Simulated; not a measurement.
# CH4, B3LYP: a self-consistent calculation at fixed positions

Program: an electronic-structure code (development build), plane waves with its own PAW datasets. The system is an isolated atom, molecule or cluster in a periodic box.

## Input

Lengths are in Å, energies in eV and positions fractional. Keys for the starting density, mixing and convergence are left out.

```yaml
crystal:
  lattice:
    - [12.324389, 0.0, 0.0]
    - [0.0, 12.376978, 0.0]
    - [0.0, 0.0, 12.310525]
  atoms:
    - { symbol: C, position: [0.484468274, 0.505349258, 0.514664554] }
    - { symbol: H, position: [0.562697697, 0.484952451, 0.550572212] }
    - { symbol: H, position: [0.505824423, 0.533616131, 0.437794808] }
    - { symbol: H, position: [0.442217332, 0.564555767, 0.562205192] }
    - { symbol: H, position: [0.437302303, 0.435444233, 0.509603072] }
kpoints:
  mp_grid: { grid: [1, 1, 1], shift: [0, 0, 0] }
magnetization:
  spin_polarized: false
scf:
  occupations: { method: fermi_dirac }
hamiltonian:
  pseudopotentials: { kind: paw }
  xc: b3lyp
total_charge: -1
basis:
  ecutwfc: 420
```

## Result

- Free energy: -318.8024 eV per cell, -63.7605 eV per atom (its zero depends on the PAW datasets)
- Valence electrons: 9
- k-points at the start of the run: 1
- Spin: not polarised

Electrons near each atom are the smooth valence density's integral over a sphere (radii in Å: C 1.06, H 0.66). The spheres may overlap, only waves up to 11 Å⁻¹ are summed, and the values aren't ionic charges.

| Atom | Electrons |
|---|---|
| C 1 | 4.72 |
| H 2 | 0.88 |
| H 3 | 0.94 |
| H 4 | 0.90 |
| H 5 | 0.94 |

Long-wave Fourier components of the smooth valence density, as its integral over the cell times exp(-iG·r), in electrons:

| h k l | d, Å | Re | Im |
|---|---|---|---|
| 0 1 0 | 12.377 | -7.60 | 0.24 |
| 1 0 0 | 12.324 | -7.55 | -0.69 |
| 0 0 1 | 12.310 | -7.58 | 0.72 |
| 1 1 0 | 8.733 | 7.22 | 0.36 |
| 1 -1 0 | 8.733 | 7.15 | 0.86 |
| 0 1 1 | 8.728 | 7.17 | -0.87 |
| 0 1 -1 | 8.728 | 7.23 | 0.48 |
| 1 0 1 | 8.710 | 7.23 | 0.02 |
| 1 0 -1 | 8.710 | 7.06 | 1.31 |
| 1 1 1 | 7.123 | -6.85 | 0.27 |
| 1 1 -1 | 7.123 | -6.76 | -1.05 |
| 1 -1 1 | 7.123 | -6.85 | -0.25 |
| 1 -1 -1 | 7.123 | -6.68 | -1.35 |
| 0 2 0 | 6.189 | 6.50 | -0.44 |

This state isn't known to be the ground state.
